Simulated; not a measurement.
# I4Tl2Ag2, a composed functional: a self-consistent calculation at fixed positions

Program: an electronic-structure code (development build), plane waves with its own PAW datasets. The cell is strained, with displaced atoms. It was generated, and needn't be a real material.

## Input

Lengths are in Å, energies in eV and positions fractional. Keys for the starting density, mixing and convergence are left out.

```yaml
crystal:
  lattice:
    - [-4.095419, 4.025987, 3.783775]
    - [4.073798, -4.034272, 3.769255]
    - [4.273662, 4.212515, -3.792796]
  atoms:
    - { symbol: I, position: [0.690686, 0.179929, 0.840773] }
    - { symbol: I, position: [0.19979, 0.31591, 0.508984] }
    - { symbol: I, position: [0.296419, 0.802426, 0.106773] }
    - { symbol: I, position: [0.838654, 0.690817, 0.525173] }
    - { symbol: Tl, position: [0.262751, 0.269417, 0.019698] }
    - { symbol: Tl, position: [0.745186, 0.73957, 0.996345] }
    - { symbol: Ag, position: [0.240413, 0.747173, 0.506921] }
    - { symbol: Ag, position: [0.739105, 0.254411, 0.498847] }
kpoints:
  mp_grid: { grid: [3, 3, 3], shift: [0.5, 0.5, 0.0] }
magnetization:
  spin_polarized: false
scf:
  occupations: { method: fermi_dirac }
  lower_state_search: "off"
hamiltonian:
  pseudopotentials: { kind: paw }
  xc: { exchange: r2scan, correlation: pbe }
basis:
  ecutwfc: 500
```

## Result

- Free energy: -68235.0748 eV per cell, -8529.3843 eV per atom (its zero depends on the PAW datasets)
- Energy extrapolated to zero smearing: -68235.0748 eV per cell
- Valence electrons: 132
- k-points at the start of the run: 14
- Spin: not polarised

Electrons near each atom are the smooth valence density's integral over a sphere (radii in Å: I 1.40, Tl 1.40, Ag 1.40). The spheres may overlap, only waves up to 11 Å⁻¹ are summed, and the values aren't ionic charges.

| Atom | Electrons |
|---|---|
| I 1 | 15.14 |
| I 2 | 15.11 |
| I 3 | 15.10 |
| I 4 | 15.16 |
| Tl 5 | 11.13 |
| Tl 6 | 11.14 |
| Ag 7 | 17.97 |
| Ag 8 | 17.99 |

Long-wave Fourier components of the smooth valence density, as its integral over the cell times exp(-iG·r), in electrons:

| h k l | d, Å | Re | Im |
|---|---|---|---|
| 0 0 1 | 5.990 | -22.2 | 5.90 |
| 1 -1 0 | 5.738 | -21.8 | -3.76 |
| 1 0 -1 | 5.614 | 2.62 | -1.63 |
| 0 1 0 | 5.583 | -2.95 | 0.89 |
| 0 1 -1 | 5.571 | 1.02 | 2.48 |
| 1 0 0 | 5.560 | 1.40 | -1.86 |
| 1 -1 -1 | 4.171 | 14.2 | 6.35 |
| 1 -1 1 | 4.116 | 14.5 | 1.32 |
| 1 1 -1 | 3.776 | 2.10 | -4.68 |
| 1 0 -2 | 3.393 | 30.8 | -5.27 |
| 0 1 1 | 3.377 | 25.2 | 3.82 |
| 0 1 -2 | 3.369 | -32.1 | 3.72 |
| 1 0 1 | 3.357 | -31.2 | -1.62 |
| 2 -1 -1 | 3.297 | -31.0 | 3.91 |

This state isn't known to be the ground state.
